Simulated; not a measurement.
# AgAsKO4, PBE: a self-consistent calculation at fixed positions

Program: an electronic-structure code (development build), plane waves with its own PAW datasets. The cell is a crystal's, with a point defect. It was generated, and needn't be a real material.

## Input

Lengths are in Å, energies in eV and positions fractional. Keys for the starting density, mixing and convergence are left out.

```yaml
crystal:
  lattice:
    - [-2.895056, 2.84362, 3.425434]
    - [2.865244, -2.831154, 3.390191]
    - [2.929844, 2.865941, -3.415043]
  atoms:
    - { symbol: Ag, position: [0.750041, 0.268345, 0.519203] }
    - { symbol: As, position: [0.009988, 0.010145, 0.99422] }
    - { symbol: K, position: [0.522934, 0.496094, 0.013558] }
    - { symbol: O, position: [0.040507, 0.694803, 0.007926] }
    - { symbol: O, position: [0.301071, 0.305698, 0.343406] }
    - { symbol: O, position: [0.699037, 0.015332, 0.993991] }
    - { symbol: O, position: [0.957863, 0.963548, 0.662735] }
kpoints:
  mp_grid: { grid: [4, 4, 5], shift: [0.0, 0.5, 0.0] }
magnetization:
  spin_polarized: false
scf:
  occupations: { method: fermi_dirac }
  lower_state_search: "off"
hamiltonian:
  pseudopotentials: { kind: paw }
  xc: pbe
basis:
  ecutwfc: 420
```

## Result

- Free energy: -16250.8844 eV per cell, -2321.5549 eV per atom (its zero depends on the PAW datasets)
- Energy extrapolated to zero smearing: -16250.8218 eV per cell
- Valence electrons: 67
- k-points at the start of the run: 40
- Spin: not polarised

Electrons near each atom are the smooth valence density's integral over a sphere (radii in Å: Ag 1.40, As 1.40, K 1.40, O 0.95). The spheres may overlap, only waves up to 11 Å⁻¹ are summed, and the values aren't ionic charges.

| Atom | Electrons |
|---|---|
| Ag 1 | 17.89 |
| As 2 | 17.57 |
| K 3 | 7.86 |
| O 4 | 5.68 |
| O 5 | 5.77 |
| O 6 | 5.74 |
| O 7 | 5.86 |

Long-wave Fourier components of the smooth valence density, as its integral over the cell times exp(-iG·r), in electrons:

| h k l | d, Å | Re | Im |
|---|---|---|---|
| 1 0 -1 | 4.434 | 14.4 | -15.7 |
| 0 1 0 | 4.396 | 10.3 | -15.4 |
| 1 0 0 | 4.385 | 12.2 | 15.6 |
| 0 1 -1 | 4.369 | 11.8 | 13.8 |
| 0 0 1 | 4.092 | 7.73 | 1.73 |
| 1 -1 0 | 4.043 | 8.15 | -1.93 |
| 1 1 -1 | 3.408 | 0.09 | -2.04 |
| 1 -1 -1 | 2.897 | 17.8 | 2.25 |
| 1 -1 1 | 2.855 | 17.1 | -0.52 |
| 1 1 -2 | 2.623 | 23.3 | 12.2 |
| 2 0 -1 | 2.617 | 24.3 | -13.2 |
| 1 1 0 | 2.614 | 23.6 | 9.52 |
| 0 2 -1 | 2.594 | 24.4 | -13.8 |
| 1 0 -2 | 2.431 | -0.77 | 17.5 |

This state isn't known to be the ground state.
